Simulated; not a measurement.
# YHg2, a composed functional: a self-consistent calculation at fixed positions

Program: an electronic-structure code (development build), plane waves with its own PAW datasets. The cell is strained, with displaced atoms. It was generated, and needn't be a real material.

## Input

Lengths are in Å, energies in eV and positions fractional. Keys for the starting density, mixing and convergence are left out.

```yaml
crystal:
  lattice:
    - [4.613192, -0.015873, -0.002573]
    - [-2.320342, 3.977, 0.030453]
    - [-0.001907, 0.024961, 3.412549]
  atoms:
    - { symbol: "Y", position: [0.009496, 0.058129, 0.002352] }
    - { symbol: Hg, position: [0.326547, 0.673671, 0.524427] }
    - { symbol: Hg, position: [0.716811, 0.340133, 0.405798] }
kpoints:
  mp_grid: { grid: [5, 5, 5], shift: [0.5, 0.5, 0.0] }
magnetization:
  spin_polarized: false
scf:
  occupations: { method: fermi_dirac }
  lower_state_search: "off"
hamiltonian:
  pseudopotentials: { kind: paw }
  xc: { exchange: r2scan, correlation: pbesol }
basis:
  ecutwfc: 500
```

## Result

- Free energy: -31550.8331 eV per cell, -10516.9444 eV per atom (its zero depends on the PAW datasets)
- Energy extrapolated to zero smearing: -31550.8100 eV per cell
- Valence electrons: 51
- k-points at the start of the run: 63
- Spin: not polarised

Electrons near each atom are the smooth valence density's integral over a sphere (radii in Å: Y 1.40, Hg 1.40). The spheres may overlap, only waves up to 11 Å⁻¹ are summed, and the values aren't ionic charges.

| Atom | Electrons |
|---|---|
| Y 1 | 8.97 |
| Hg 2 | 18.97 |
| Hg 3 | 19.00 |

Long-wave Fourier components of the smooth valence density, as its integral over the cell times exp(-iG·r), in electrons:

| h k l | d, Å | Re | Im |
|---|---|---|---|
| 1 -1 0 | 4.000 | -13.0 | 3.93 |
| 1 0 0 | 3.977 | -3.29 | 0.99 |
| 0 1 0 | 3.969 | -8.69 | -1.82 |
| 0 0 1 | 3.412 | -19.1 | -5.70 |
| 1 -1 -1 | 2.607 | 22.5 | -4.58 |
| 0 1 1 | 2.606 | 7.24 | -1.06 |
| 1 0 1 | 2.598 | 18.6 | 0.86 |
| 1 -1 1 | 2.586 | 11.1 | 2.10 |
| 1 0 -1 | 2.581 | 3.69 | 0.05 |
| 0 1 -1 | 2.569 | 20.3 | -5.82 |
| 2 -1 0 | 2.307 | 20.8 | -3.14 |
| 1 -2 0 | 2.302 | 21.3 | 1.30 |
| 1 1 0 | 2.288 | 21.4 | -4.77 |
| 2 -2 0 | 2.000 | -0.15 | 2.10 |

This state isn't known to be the ground state.
